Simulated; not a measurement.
# CsO2Cu3, PBE0: a self-consistent calculation at fixed positions

Program: an electronic-structure code (development build), plane waves with its own PAW datasets. The cell matches entry 1534985 of the Crystallography Open Database, at 0.975 times its volume per atom.

## Input

Lengths are in Å, energies in eV and positions fractional. Keys for the starting density, mixing and convergence are left out.

```yaml
crystal:
  lattice:
    - [5.20507005, 0.0, 0.0]
    - [-2.60253502, 4.50771955, 0.0]
    - [0.0, 0.0, 5.39542689]
  atoms:
    - { symbol: Cs, position: [0.0, 0.0, 0.5] }
    - { symbol: O, position: [0.3333, 0.6667, 0.19] }
    - { symbol: O, position: [0.6667, 0.3333, 0.81] }
    - { symbol: Cu, position: [0.5, 0.5, 0.0], spin: 1.0 }
    - { symbol: Cu, position: [0.5, 0.0, 0.0], spin: 1.0 }
    - { symbol: Cu, position: [0.0, 0.5, 0.0], spin: 1.0 }
kpoints:
  mp_grid: { grid: [2, 2, 2], shift: [0, 0, 0] }
magnetization:
  spin_polarized: true
scf:
  occupations: { method: fermi_dirac, width: 0.0895 }
hamiltonian:
  pseudopotentials: { kind: paw }
  xc: pbe0
basis:
  ecutwfc: 420
```

## Result

The hybrid ran on the mesh above. Its free energy and density were then corrected to a 4×4×4 mesh, by adding the change that a PBE run showed between the two meshes.

- Free energy: -26681.8422 eV per cell, -4446.9737 eV per atom (its zero depends on the PAW datasets)
- Valence electrons: 78
- k-points at the start of the run: 6
- Spin: collinear, with every site's spin moment under 0.01 μB

Electrons near each atom are the smooth valence density's integral over a sphere (radii in Å: Cs 1.40, O 0.95, Cu 1.40). The spheres may overlap, only waves up to 11 Å⁻¹ are summed, and the values aren't ionic charges.

| Atom | Electrons |
|---|---|
| Cs 1 | 6.67 |
| O 2 | 5.76 |
| O 3 | 5.76 |
| Cu 4 | 19.31 |
| Cu 5 | 19.31 |
| Cu 6 | 19.31 |

Long-wave Fourier components of the smooth valence density, as its integral over the cell times exp(-iG·r), in electrons:

| h k l | d, Å | Re | Im |
|---|---|---|---|
| 0 0 1 | 5.395 | 49.8 | 0.00 |
| 1 -1 0 | 4.508 | -16.8 | 0.00 |
| 1 0 0 | 4.508 | -16.8 | 0.00 |
| 0 1 0 | 4.508 | -16.8 | 0.00 |
| 1 -1 1 | 3.459 | -13.2 | 0.00 |
| 1 -1 -1 | 3.459 | -28.9 | 0.00 |
| 1 0 1 | 3.459 | -28.9 | 0.00 |
| 1 0 -1 | 3.459 | -13.2 | 0.00 |
| 0 1 1 | 3.459 | -13.2 | 0.00 |
| 0 1 -1 | 3.459 | -28.9 | 0.00 |
| 0 0 2 | 2.698 | 37.8 | 0.00 |
| 2 -1 0 | 2.603 | -3.48 | 0.00 |
| 1 -2 0 | 2.603 | -3.48 | 0.00 |
| 1 1 0 | 2.603 | -3.48 | 0.00 |

This state isn't known to be the ground state.
